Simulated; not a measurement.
# Nb3Mg3Er3, PBE +U: a self-consistent calculation at fixed positions

Program: an electronic-structure code (development build), plane waves with its own PAW datasets. The cell is a known structure type with other elements put in, at an estimated volume. It was generated, and needn't be a real material.

## Input

Lengths are in Å, energies in eV and positions fractional. Keys for the starting density, mixing and convergence are left out.

```yaml
crystal:
  lattice:
    - [7.281824, 0.0, 0.0]
    - [-3.640912, 6.306245, 0.0]
    - [0.0, 0.0, 3.597509]
  atoms:
    - { symbol: Nb, position: [0.2642, 0.0, 0.5] }
    - { symbol: Nb, position: [0.7358, 0.7358, 0.5] }
    - { symbol: Nb, position: [0.0, 0.2642, 0.5] }
    - { symbol: Mg, position: [0.6667, 0.3333, 0.5] }
    - { symbol: Mg, position: [0.3333, 0.6667, 0.5] }
    - { symbol: Er, position: [0.59722, 0.0, 0.0] }
    - { symbol: Er, position: [0.40278, 0.40278, 0.0] }
    - { symbol: Er, position: [0.0, 0.59722, 0.0] }
    - { symbol: Mg, position: [0.0, 0.0, 0.0] }
kpoints:
  mp_grid: { grid: [3, 3, 5], shift: [0.0, 0.0, 0.0] }
magnetization:
  spin_polarized: false
scf:
  occupations: { method: fermi_dirac, width: 0.051 }
hamiltonian:
  pseudopotentials: { kind: paw }
  xc: pbe
  hubbard:
    projectors: all-electron-ortho-atomic
    sites: [{ species: Er, l: f, u_eff: 6.24 }]
basis:
  ecutwfc: 420
```

## Result

- Free energy: -55671.5858 eV per cell, -6185.7318 eV per atom (its zero depends on the PAW datasets)
- Energy extrapolated to zero smearing: -55671.5263 eV per cell
- Valence electrons: 135
- k-points at the start of the run: 12
- Spin: not polarised

Electrons near each atom are the smooth valence density's integral over a sphere (radii in Å: Nb 1.40, Mg 1.40, Er 1.40). The spheres may overlap, only waves up to 11 Å⁻¹ are summed, and the values aren't ionic charges.

| Atom | Electrons |
|---|---|
| Nb 1 | 11.48 |
| Nb 2 | 11.48 |
| Nb 3 | 11.48 |
| Mg 4 | 9.50 |
| Mg 5 | 9.50 |
| Er 6 | 20.36 |
| Er 7 | 20.36 |
| Er 8 | 20.36 |
| Mg 9 | 9.73 |

Eigenvalues of the Hubbard occupation matrices (for one spin):

- Er 6 4f: 0.00 0.97 0.97 0.98 0.98 0.99 0.99
- Er 7 4f: 0.00 0.97 0.97 0.98 0.98 0.99 0.99
- Er 8 4f: 0.00 0.97 0.97 0.98 0.98 0.99 0.99

Long-wave Fourier components of the smooth valence density, as its integral over the cell times exp(-iG·r), in electrons:

| h k l | d, Å | Re | Im |
|---|---|---|---|
| 1 0 0 | 6.306 | -3.43 | 0.00 |
| 0 1 0 | 6.306 | -3.43 | 0.00 |
| 1 -1 0 | 6.306 | -3.44 | 0.00 |
| 1 1 0 | 3.641 | -7.56 | 16.3 |
| 1 -2 0 | 3.641 | -7.56 | 16.3 |
| 2 -1 0 | 3.641 | -7.56 | -16.3 |
| 0 0 1 | 3.598 | 16.6 | 0.00 |
| 2 0 0 | 3.153 | 18.5 | 0.00 |
| 0 2 0 | 3.153 | 18.5 | 0.00 |
| 2 -2 0 | 3.153 | 18.5 | 0.00 |
| 0 1 1 | 3.125 | -0.91 | 0.00 |
| 0 1 -1 | 3.125 | -0.91 | 0.00 |
| 1 0 1 | 3.125 | -0.91 | 0.00 |
| 1 0 -1 | 3.125 | -0.91 | 0.00 |

This state isn't known to be the ground state.
